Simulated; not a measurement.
# TiS2Li, PBE: a self-consistent calculation at fixed positions

Program: an electronic-structure code (development build), plane waves with its own PAW datasets. The cell is strained, with displaced atoms. It was generated, and needn't be a real material.

## Input

Lengths are in Å, energies in eV and positions fractional. Keys for the starting density, mixing and convergence are left out.

```yaml
crystal:
  lattice:
    - [1.674432, 3.080937, 0.096615]
    - [-1.73874, 3.118066, -0.01971]
    - [0.208098, 0.079431, 6.33671]
  atoms:
    - { symbol: Ti, position: [0.00045, 0.005606, 0.997263] }
    - { symbol: S, position: [0.34069, 0.326492, 0.239328] }
    - { symbol: S, position: [0.675427, 0.663043, 0.763617] }
    - { symbol: Li, position: [0.995349, 0.986553, 0.490845] }
kpoints:
  mp_grid: { grid: [6, 6, 3], shift: [0.0, 0.0, 0.5] }
magnetization:
  spin_polarized: false
scf:
  occupations: { method: fermi_dirac }
  lower_state_search: "off"
hamiltonian:
  pseudopotentials: { kind: paw }
  xc: pbe
basis:
  ecutwfc: 420
```

## Result

- Free energy: -4514.1351 eV per cell, -1128.5338 eV per atom (its zero depends on the PAW datasets)
- Energy extrapolated to zero smearing: -4514.0943 eV per cell
- Valence electrons: 27
- k-points at the start of the run: 56
- Spin: not polarised

Electrons near each atom are the smooth valence density's integral over a sphere (radii in Å: Ti 1.40, S 1.32, Li 1.40). The spheres may overlap, only waves up to 11 Å⁻¹ are summed, and the values aren't ionic charges.

| Atom | Electrons |
|---|---|
| Ti 1 | 10.91 |
| S 2 | 5.42 |
| S 3 | 5.42 |
| Li 4 | 2.73 |

Long-wave Fourier components of the smooth valence density, as its integral over the cell times exp(-iG·r), in electrons:

| h k l | d, Å | Re | Im |
|---|---|---|---|
| 0 0 1 | 6.324 | 8.66 | 0.02 |
| 0 0 2 | 3.162 | 3.61 | 0.60 |
| 1 1 0 | 3.098 | 6.43 | -0.01 |
| 0 1 0 | 3.014 | 6.49 | -0.19 |
| 1 0 0 | 2.957 | 6.43 | 0.17 |
| 1 1 1 | 2.811 | 8.99 | -0.56 |
| 0 1 -1 | 2.772 | 8.81 | -0.25 |
| 1 0 1 | 2.755 | 0.93 | 0.19 |
| 1 1 -1 | 2.754 | 0.94 | -0.44 |
| 0 1 1 | 2.673 | 1.05 | -0.46 |
| 1 0 -1 | 2.609 | 7.94 | -0.21 |
| 1 1 2 | 2.242 | 8.70 | 0.29 |
| 1 0 2 | 2.241 | 7.98 | 0.35 |
| 0 1 -2 | 2.235 | 8.62 | -0.35 |

This state isn't known to be the ground state.
